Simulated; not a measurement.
# SnCoS4Cu2, PBEsol +U: a self-consistent calculation at fixed positions

Program: an electronic-structure code (development build), plane waves with its own PAW datasets. The cell is strained, with displaced atoms. It was generated, and needn't be a real material.

## Input

Lengths are in Å, energies in eV and positions fractional. Keys for the starting density, mixing and convergence are left out.

```yaml
crystal:
  lattice:
    - [-0.010381, 5.406048, 0.013039]
    - [5.563067, -0.010381, 0.078007]
    - [2.698351, 2.684798, -5.376186]
  atoms:
    - { symbol: Sn, position: [0.489033, 0.511106, 0.018128], spin: 0.0 }
    - { symbol: Co, position: [0.975918, 0.037999, 0.980809], spin: 3.0 }
    - { symbol: S, position: [0.322548, 0.345848, 0.794164], spin: 0.0 }
    - { symbol: S, position: [0.595627, 0.082108, 0.323721], spin: 0.0 }
    - { symbol: S, position: [0.880452, 0.860476, 0.767843], spin: 0.0 }
    - { symbol: S, position: [0.072996, 0.611519, 0.284181], spin: 0.0 }
    - { symbol: Cu, position: [0.792842, 0.268469, 0.480397], spin: 1.0 }
    - { symbol: Cu, position: [0.246285, 0.72579, 0.514921], spin: 1.0 }
kpoints:
  mp_grid: { grid: [4, 4, 4], shift: [0.5, 0.5, 0.0] }
magnetization:
  spin_polarized: true
scf:
  occupations: { method: fermi_dirac }
hamiltonian:
  pseudopotentials: { kind: paw }
  xc: pbesol
  hubbard:
    projectors: all-electron-ortho-atomic
    sites:
      - { species: Co, l: d, u_eff: 5.45 }
      - { species: Cu, l: d, u_eff: 1.48 }
    double_counting: amf
basis:
  ecutwfc: 420
```

## Result

- Free energy: -27763.3801 eV per cell, -3470.4225 eV per atom (its zero depends on the PAW datasets)
- Energy extrapolated to zero smearing: -27763.3677 eV per cell
- Valence electrons: 93
- k-points at the start of the run: 32
- Spin: collinear
- Total spin moment of the cell: about 1.0 μB

Electrons near each atom are the smooth valence density's integral over a sphere (radii in Å: Sn 1.40, Co 1.39, S 1.32, Cu 1.40). The spheres may overlap, only waves up to 11 Å⁻¹ are summed, and the values aren't ionic charges. The spin moments are the program's own, from other spheres that don't overlap.

| Atom | Electrons | Spin moment, μB |
|---|---|---|
| Sn 1 | 12.29 | 0.00 |
| Co 2 | 16.49 | 0.71 |
| S 3 | 5.50 | 0.02 |
| S 4 | 5.36 | 0.04 |
| S 5 | 5.48 | 0.00 |
| S 6 | 5.58 | 0.02 |
| Cu 7 | 18.87 | 0.02 |
| Cu 8 | 18.68 | 0.03 |

Long-wave Fourier components of the smooth valence density, as its integral over the cell times exp(-iG·r), in electrons:

| h k l | d, Å | Re | Im |
|---|---|---|---|
| 0 0 1 | 5.420 | -9.34 | 0.36 |
| 0 1 0 | 5.006 | -0.29 | -2.43 |
| 0 1 1 | 4.892 | 4.44 | 0.28 |
| 1 0 0 | 4.847 | 10.3 | 0.42 |
| 1 0 1 | 4.828 | 3.87 | 3.87 |
| 1 -1 0 | 3.884 | -9.32 | 10.6 |
| 1 1 1 | 3.869 | -8.05 | 2.21 |
| 1 1 0 | 3.184 | 45.7 | 6.52 |
| 1 -1 1 | 3.182 | 51.5 | 13.7 |
| 1 -1 -1 | 3.133 | 52.8 | -9.63 |
| 1 1 2 | 3.115 | 48.2 | -13.0 |
| 0 1 -1 | 3.070 | 9.27 | -5.10 |
| 1 0 -1 | 3.011 | -3.07 | -1.35 |
| 1 0 2 | 2.997 | -0.06 | 5.73 |

This state isn't known to be the ground state.
